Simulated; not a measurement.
# Au3Hf, r2SCAN: a self-consistent calculation at fixed positions

Program: an electronic-structure code (development build), plane waves with its own PAW datasets. The cell is a known structure type with other elements put in, then strained and with its atoms displaced. It was generated, and needn't be a real material.

## Input

Lengths are in Å, energies in eV and positions fractional. Keys for the starting density, mixing and convergence are left out.

```yaml
crystal:
  lattice:
    - [4.227755, -0.038969, 0.021907]
    - [-0.038969, 4.22793, 0.026772]
    - [0.021907, 0.026772, 4.168203]
  atoms:
    - { symbol: Au, position: [0.969492, 0.498471, 0.451721] }
    - { symbol: Au, position: [0.393465, 0.098359, 0.469134] }
    - { symbol: Au, position: [0.462654, 0.521091, 0.00354] }
    - { symbol: Hf, position: [0.00939, 0.038125, 0.900552] }
kpoints:
  mp_grid: { grid: [4, 4, 4], shift: [0.5, 0.0, 0.0] }
magnetization:
  spin_polarized: false
scf:
  occupations: { method: fermi_dirac }
  lower_state_search: "off"
hamiltonian:
  pseudopotentials: { kind: paw }
  xc: r2scan
basis:
  ecutwfc: 500
```

## Result

- Free energy: -55223.1479 eV per cell, -13805.7870 eV per atom (its zero depends on the PAW datasets)
- Energy extrapolated to zero smearing: -55223.1085 eV per cell
- Valence electrons: 83
- k-points at the start of the run: 32
- Spin: not polarised

Electrons near each atom are the smooth valence density's integral over a sphere (radii in Å: Au 1.40, Hf 1.40). The spheres may overlap, only waves up to 11 Å⁻¹ are summed, and the values aren't ionic charges.

| Atom | Electrons |
|---|---|
| Au 1 | 18.09 |
| Au 2 | 18.22 |
| Au 3 | 18.01 |
| Hf 4 | 23.97 |

Long-wave Fourier components of the smooth valence density, as its integral over the cell times exp(-iG·r), in electrons:

| h k l | d, Å | Re | Im |
|---|---|---|---|
| 0 1 0 | 4.227 | 2.73 | -11.6 |
| 1 0 0 | 4.227 | 9.20 | -11.0 |
| 0 0 1 | 4.168 | 2.95 | 4.58 |
| 1 -1 0 | 3.017 | 13.2 | -6.08 |
| 0 1 1 | 2.987 | 4.93 | 16.7 |
| 1 0 1 | 2.984 | 0.43 | 10.1 |
| 1 1 0 | 2.962 | 5.01 | -6.95 |
| 1 0 -1 | 2.952 | 0.81 | -7.18 |
| 0 1 -1 | 2.949 | 2.68 | -6.76 |
| 1 -1 -1 | 2.446 | 35.8 | 4.42 |
| 1 -1 1 | 2.442 | 28.3 | 27.6 |
| 1 1 1 | 2.433 | 40.6 | 12.3 |
| 1 1 -1 | 2.396 | 36.1 | -12.6 |
| 0 2 0 | 2.114 | 29.2 | -15.1 |

This state isn't known to be the ground state.
